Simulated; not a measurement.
# NdV2Ni, PBE: a self-consistent calculation at fixed positions

Program: an electronic-structure code (development build), plane waves with its own PAW datasets. The cell is a known structure type with other elements put in, at an estimated volume. It was generated, and needn't be a real material.

## Input

Lengths are in Å, energies in eV and positions fractional. Keys for the starting density, mixing and convergence are left out.

```yaml
crystal:
  lattice:
    - [4.223807, 0.0, 0.0]
    - [0.0, 4.223807, 0.0]
    - [0.0, 0.0, 3.534562]
  atoms:
    - { symbol: Nd, position: [0.5, 0.5, 0.5] }
    - { symbol: V, position: [0.5, 0.0, 0.0] }
    - { symbol: V, position: [0.0, 0.5, 0.0] }
    - { symbol: Ni, position: [0.0, 0.0, 0.0] }
kpoints:
  mp_grid: { grid: [4, 4, 5], shift: [0.5, 0.5, 0.0] }
magnetization:
  spin_polarized: false
scf:
  occupations: { method: methfessel_paxton, width: 0.0822 }
  lower_state_search: "off"
hamiltonian:
  pseudopotentials: { kind: paw }
  xc: pbe
basis:
  ecutwfc: 420
```

## Result

- Free energy: -18989.9519 eV per cell, -4747.4880 eV per atom (its zero depends on the PAW datasets)
- Energy extrapolated to zero smearing: -18989.9522 eV per cell
- Valence electrons: 58
- k-points at the start of the run: 9
- Spin: not polarised

Electrons near each atom are the smooth valence density's integral over a sphere (radii in Å: Nd 1.40, V 1.40, Ni 1.38). The spheres may overlap, only waves up to 11 Å⁻¹ are summed, and the values aren't ionic charges.

| Atom | Electrons |
|---|---|
| Nd 1 | 12.03 |
| V 2 | 12.84 |
| V 3 | 12.84 |
| Ni 4 | 18.56 |

Long-wave Fourier components of the smooth valence density, as its integral over the cell times exp(-iG·r), in electrons:

| h k l | d, Å | Re | Im |
|---|---|---|---|
| 0 1 0 | 4.224 | 6.19 | 0.00 |
| 1 0 0 | 4.224 | 6.19 | 0.00 |
| 0 0 1 | 3.535 | 25.3 | 0.00 |
| 1 1 0 | 2.987 | 3.46 | 0.00 |
| 1 -1 0 | 2.987 | 3.46 | 0.00 |
| 0 1 1 | 2.711 | 18.5 | 0.00 |
| 0 1 -1 | 2.711 | 18.5 | 0.00 |
| 1 0 1 | 2.711 | 18.5 | 0.00 |
| 1 0 -1 | 2.711 | 18.5 | 0.00 |
| 1 1 1 | 2.281 | -5.83 | 0.00 |
| 1 1 -1 | 2.281 | -5.83 | 0.00 |
| 1 -1 1 | 2.281 | -5.83 | 0.00 |
| 1 -1 -1 | 2.281 | -5.83 | 0.00 |
| 0 2 0 | 2.112 | 26.5 | 0.00 |

This state isn't known to be the ground state.
